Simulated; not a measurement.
# Yb2In10Co2, PBE: a self-consistent calculation at fixed positions

Program: an electronic-structure code (development build), plane waves with its own PAW datasets. The cell is a slab in vacuum. It was generated, and needn't be a real material.

## Input

Lengths are in Å, energies in eV and positions fractional. Keys for the starting density, mixing and convergence are left out.

```yaml
crystal:
  lattice:
    - [4.483535, 0.0, 0.0]
    - [0.28266, -7.156553, 0.0]
    - [0.0, 0.0, 22.033024]
  atoms:
    - { symbol: Yb, position: [0.974926, 0.014845, 0.153874] }
    - { symbol: Yb, position: [0.969212, 0.984074, 0.369515] }
    - { symbol: In, position: [0.511709, 0.009556, 0.055924] }
    - { symbol: In, position: [0.480683, 0.987329, 0.262887] }
    - { symbol: In, position: [0.509407, 0.313015, 0.164301] }
    - { symbol: In, position: [0.474955, 0.286294, 0.372574] }
    - { symbol: In, position: [0.996622, 0.296935, 0.054336] }
    - { symbol: In, position: [0.950567, 0.289471, 0.263966] }
    - { symbol: In, position: [0.521031, 0.695989, 0.154458] }
    - { symbol: In, position: [0.458373, 0.724742, 0.376465] }
    - { symbol: In, position: [0.023093, 0.708332, 0.052024] }
    - { symbol: In, position: [0.989417, 0.685852, 0.265431] }
    - { symbol: Co, position: [0.941906, 0.501833, 0.158177] }
    - { symbol: Co, position: [0.946433, 0.510383, 0.362647] }
kpoints:
  mp_grid: { grid: [4, 3, 1], shift: [0.0, 0.5, 0.0] }
magnetization:
  spin_polarized: false
scf:
  occupations: { method: fermi_dirac }
  lower_state_search: "off"
hamiltonian:
  pseudopotentials: { kind: paw }
  xc: pbe
basis:
  ecutwfc: 420
```

## Result

- Free energy: -93818.9678 eV per cell, -6701.3548 eV per atom (its zero depends on the PAW datasets)
- Energy extrapolated to zero smearing: -93818.7577 eV per cell
- Valence electrons: 212
- k-points at the start of the run: 7
- Spin: not polarised

Electrons near each atom are the smooth valence density's integral over a sphere (radii in Å: Yb 1.40, In 1.40, Co 1.39). The spheres may overlap, only waves up to 11 Å⁻¹ are summed, and the values aren't ionic charges.

| Atom | Electrons |
|---|---|
| Yb 1 | 22.17 |
| Yb 2 | 22.11 |
| In 3 | 11.48 |
| In 4 | 11.55 |
| In 5 | 11.66 |
| In 6 | 11.48 |
| In 7 | 11.46 |
| In 8 | 11.57 |
| In 9 | 11.68 |
| In 10 | 11.56 |
| In 11 | 11.43 |
| In 12 | 11.59 |
| Co 13 | 16.86 |
| Co 14 | 16.49 |

Long-wave Fourier components of the smooth valence density, as its integral over the cell times exp(-iG·r), in electrons:

| h k l | d, Å | Re | Im |
|---|---|---|---|
| 0 0 1 | 22.033 | 24.2 | -155 |
| 0 0 2 | 11.017 | -37.3 | -11.8 |
| 0 0 3 | 7.344 | 14.6 | -45.8 |
| 0 1 0 | 7.157 | 8.34 | 1.54 |
| 0 1 1 | 6.806 | 3.08 | -7.77 |
| 0 1 -1 | 6.806 | 1.87 | 0.82 |
| 0 1 2 | 6.001 | -2.37 | 1.59 |
| 0 1 -2 | 6.001 | 7.87 | 1.21 |
| 0 0 4 | 5.508 | -60.0 | -9.09 |
| 0 1 3 | 5.126 | 8.42 | 0.12 |
| 0 1 -3 | 5.126 | 2.58 | 8.28 |
| 1 0 0 | 4.480 | 46.8 | 16.8 |
| 0 0 5 | 4.407 | 25.9 | 40.5 |
| 1 0 1 | 4.390 | 22.2 | -32.3 |

This state isn't known to be the ground state.
